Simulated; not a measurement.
# PdI4Br4, PBE: a self-consistent calculation at fixed positions

Program: an electronic-structure code (development build), plane waves with its own PAW datasets. The cell is a known structure type with other elements put in, then strained and with its atoms displaced. It was generated, and needn't be a real material.

## Input

Lengths are in Å, energies in eV and positions fractional. Keys for the starting density, mixing and convergence are left out.

```yaml
crystal:
  lattice:
    - [-4.042356, 4.382409, 4.355114]
    - [4.309913, -4.461484, 4.679019]
    - [3.961576, 4.380704, -4.429005]
  atoms:
    - { symbol: Pd, position: [0.011789, 0.99813, 0.013503] }
    - { symbol: I, position: [0.350519, 0.340293, 0.999018] }
    - { symbol: I, position: [0.665481, 0.654022, 0.001578] }
    - { symbol: I, position: [0.756451, 0.260469, 0.513984] }
    - { symbol: I, position: [0.243826, 0.744917, 0.507019] }
    - { symbol: Br, position: [0.230507, 0.195039, 0.412342] }
    - { symbol: Br, position: [0.202841, 0.810744, 0.000193] }
    - { symbol: Br, position: [0.78585, 0.770971, 0.606796] }
    - { symbol: Br, position: [0.819345, 0.224777, 0.012347] }
kpoints:
  mp_grid: { grid: [3, 3, 3], shift: [0.5, 0.0, 0.0] }
magnetization:
  spin_polarized: false
scf:
  occupations: { method: fermi_dirac }
  lower_state_search: "off"
hamiltonian:
  pseudopotentials: { kind: paw }
  xc: pbe
basis:
  ecutwfc: 420
```

## Result

- Free energy: -48155.8900 eV per cell, -5350.6544 eV per atom (its zero depends on the PAW datasets)
- Energy extrapolated to zero smearing: -48155.6338 eV per cell
- Valence electrons: 114
- k-points at the start of the run: 14
- Spin: not polarised

Electrons near each atom are the smooth valence density's integral over a sphere (radii in Å: Pd 1.40, I 1.40, Br 1.40). The spheres may overlap, only waves up to 11 Å⁻¹ are summed, and the values aren't ionic charges.

| Atom | Electrons |
|---|---|
| Pd 1 | 17.38 |
| I 2 | 14.94 |
| I 3 | 14.94 |
| I 4 | 14.85 |
| I 5 | 14.85 |
| Br 6 | 5.99 |
| Br 7 | 6.06 |
| Br 8 | 5.96 |
| Br 9 | 5.90 |

Long-wave Fourier components of the smooth valence density, as its integral over the cell times exp(-iG·r), in electrons:

| h k l | d, Å | Re | Im |
|---|---|---|---|
| 0 1 -1 | 6.337 | 7.81 | 1.68 |
| 0 1 0 | 6.281 | 3.98 | -0.15 |
| 1 0 0 | 6.234 | 7.00 | -0.74 |
| 1 -1 0 | 6.065 | 17.7 | -5.94 |
| 0 0 1 | 5.956 | 17.7 | 0.63 |
| 1 0 -1 | 5.919 | 7.44 | 0.87 |
| 1 1 -1 | 4.511 | -3.51 | -0.88 |
| 1 -1 1 | 4.380 | 50.8 | -3.86 |
| 1 -1 -1 | 4.130 | 50.0 | 0.45 |
| 0 2 -1 | 3.719 | 28.6 | 5.08 |
| 1 1 0 | 3.652 | 27.5 | -2.65 |
| 1 -2 1 | 3.636 | -4.89 | -2.65 |
| 1 0 1 | 3.551 | -3.35 | -1.01 |
| 1 -2 0 | 3.550 | -2.09 | -1.63 |

This state isn't known to be the ground state.
